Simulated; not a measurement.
# P4Sb8, r2SCAN: a self-consistent calculation at fixed positions

Program: an electronic-structure code (development build), plane waves with its own PAW datasets. The cell is a known structure type with other elements put in, then strained and with its atoms displaced. It was generated, and needn't be a real material.

## Input

Lengths are in Å, energies in eV and positions fractional. Keys for the starting density, mixing and convergence are left out.

```yaml
crystal:
  lattice:
    - [11.999188, 0.203042, 0.0331]
    - [0.112037, 6.635032, -0.144412]
    - [0.009689, -0.076611, 3.390871]
  atoms:
    - { symbol: P, position: [0.106488, 0.391491, 0.249438] }
    - { symbol: P, position: [0.883612, 0.603699, 0.734944] }
    - { symbol: P, position: [0.610393, 0.109644, 0.740372] }
    - { symbol: P, position: [0.388076, 0.895107, 0.255896] }
    - { symbol: Sb, position: [0.065108, 0.824627, 0.232428] }
    - { symbol: Sb, position: [0.939518, 0.16164, 0.755149] }
    - { symbol: Sb, position: [0.562597, 0.664543, 0.74296] }
    - { symbol: Sb, position: [0.432619, 0.332627, 0.24044] }
    - { symbol: Sb, position: [0.709983, 0.340248, 0.245485] }
    - { symbol: Sb, position: [0.284675, 0.649652, 0.730029] }
    - { symbol: Sb, position: [0.21321, 0.153691, 0.734894] }
    - { symbol: Sb, position: [0.781356, 0.853414, 0.248398] }
kpoints:
  mp_grid: { grid: [2, 3, 5], shift: [0.0, 0.0, 0.5] }
magnetization:
  spin_polarized: false
scf:
  occupations: { method: fermi_dirac }
  lower_state_search: "off"
hamiltonian:
  pseudopotentials: { kind: paw }
  xc: r2scan
basis:
  ecutwfc: 500
```

## Result

- Free energy: -55022.8995 eV per cell, -4585.2416 eV per atom (its zero depends on the PAW datasets)
- Energy extrapolated to zero smearing: -55022.7744 eV per cell
- Valence electrons: 140
- k-points at the start of the run: 16
- Spin: not polarised

Electrons near each atom are the smooth valence density's integral over a sphere (radii in Å: P 1.39, Sb 1.40). The spheres may overlap, only waves up to 11 Å⁻¹ are summed, and the values aren't ionic charges.

| Atom | Electrons |
|---|---|
| P 1 | 4.36 |
| P 2 | 4.31 |
| P 3 | 4.39 |
| P 4 | 4.31 |
| Sb 5 | 12.96 |
| Sb 6 | 12.96 |
| Sb 7 | 12.95 |
| Sb 8 | 12.97 |
| Sb 9 | 13.09 |
| Sb 10 | 13.05 |
| Sb 11 | 13.07 |
| Sb 12 | 13.06 |

Long-wave Fourier components of the smooth valence density, as its integral over the cell times exp(-iG·r), in electrons:

| h k l | d, Å | Re | Im |
|---|---|---|---|
| 1 0 0 | 11.994 | -0.43 | -0.60 |
| 0 1 0 | 6.627 | 0.21 | -0.56 |
| 2 0 0 | 5.997 | -7.90 | -1.45 |
| 1 1 0 | 5.886 | 20.6 | 1.55 |
| 1 -1 0 | 5.719 | 20.3 | 0.93 |
| 2 1 0 | 4.524 | 3.84 | 0.16 |
| 2 -1 0 | 4.373 | -5.23 | 0.01 |
| 3 0 0 | 3.998 | 1.85 | -0.88 |
| 3 1 0 | 3.476 | -3.12 | -2.20 |
| 0 0 1 | 3.388 | -0.64 | -0.07 |
| 3 -1 0 | 3.373 | -3.73 | 0.71 |
| 0 2 0 | 3.314 | -30.2 | -1.19 |
| 1 0 1 | 3.267 | 17.8 | 2.07 |
| 1 0 -1 | 3.255 | -15.5 | 0.96 |

This state isn't known to be the ground state.
